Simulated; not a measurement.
# Ga3, r2SCAN: a self-consistent calculation at fixed positions

Program: an electronic-structure code (development build), plane waves with its own PAW datasets. The cell is a crystal's, with a point defect. It was generated, and needn't be a real material.

## Input

Lengths are in Å, energies in eV and positions fractional. Keys for the starting density, mixing and convergence are left out.

```yaml
crystal:
  lattice:
    - [4.31853, 0.084374, -8.9e-05]
    - [0.084374, 4.337828, -0.122538]
    - [-8.9e-05, -0.122538, 4.272486]
  atoms:
    - { symbol: Ga, position: [0.024118, 0.531015, 0.488251] }
    - { symbol: Ga, position: [0.493526, 0.97875, 0.471371] }
    - { symbol: Ga, position: [0.501055, 0.467137, 0.011053] }
kpoints:
  mp_grid: { grid: [4, 4, 4], shift: [0.0, 0.0, 0.0] }
magnetization:
  spin_polarized: false
scf:
  occupations: { method: gaussian, width: 0.0859 }
  lower_state_search: "off"
hamiltonian:
  pseudopotentials: { kind: paw }
  xc: r2scan
basis:
  ecutwfc: 500
```

## Result

- Free energy: -11369.4355 eV per cell, -3789.8118 eV per atom (its zero depends on the PAW datasets)
- Energy extrapolated to zero smearing: -11369.4272 eV per cell
- Valence electrons: 39
- k-points at the start of the run: 36
- Spin: not polarised

Electrons near each atom are the smooth valence density's integral over a sphere (radii in Å: Ga 1.40). The spheres may overlap, only waves up to 11 Å⁻¹ are summed, and the values aren't ionic charges.

| Atom | Electrons |
|---|---|
| Ga 1 | 11.68 |
| Ga 2 | 11.69 |
| Ga 3 | 11.70 |

Long-wave Fourier components of the smooth valence density, as its integral over the cell times exp(-iG·r), in electrons:

| h k l | d, Å | Re | Im |
|---|---|---|---|
| 0 1 0 | 4.330 | -10.3 | 1.29 |
| 1 0 0 | 4.316 | -10.7 | -1.96 |
| 0 0 1 | 4.267 | -10.4 | -3.40 |
| 0 1 -1 | 3.130 | -9.19 | -4.56 |
| 1 1 0 | 3.118 | -8.68 | 3.37 |
| 1 0 1 | 3.037 | -9.22 | 3.41 |
| 1 0 -1 | 3.032 | -8.88 | 0.19 |
| 1 -1 0 | 2.999 | -9.16 | -1.46 |
| 0 1 1 | 2.957 | -8.46 | -5.07 |
| 1 1 -1 | 2.567 | 23.8 | -1.22 |
| 1 -1 1 | 2.502 | 23.9 | -0.60 |
| 1 1 1 | 2.471 | 23.3 | 1.67 |
| 1 -1 -1 | 2.408 | 23.3 | -3.50 |
| 0 2 0 | 2.165 | 20.6 | 2.08 |

This state isn't known to be the ground state.
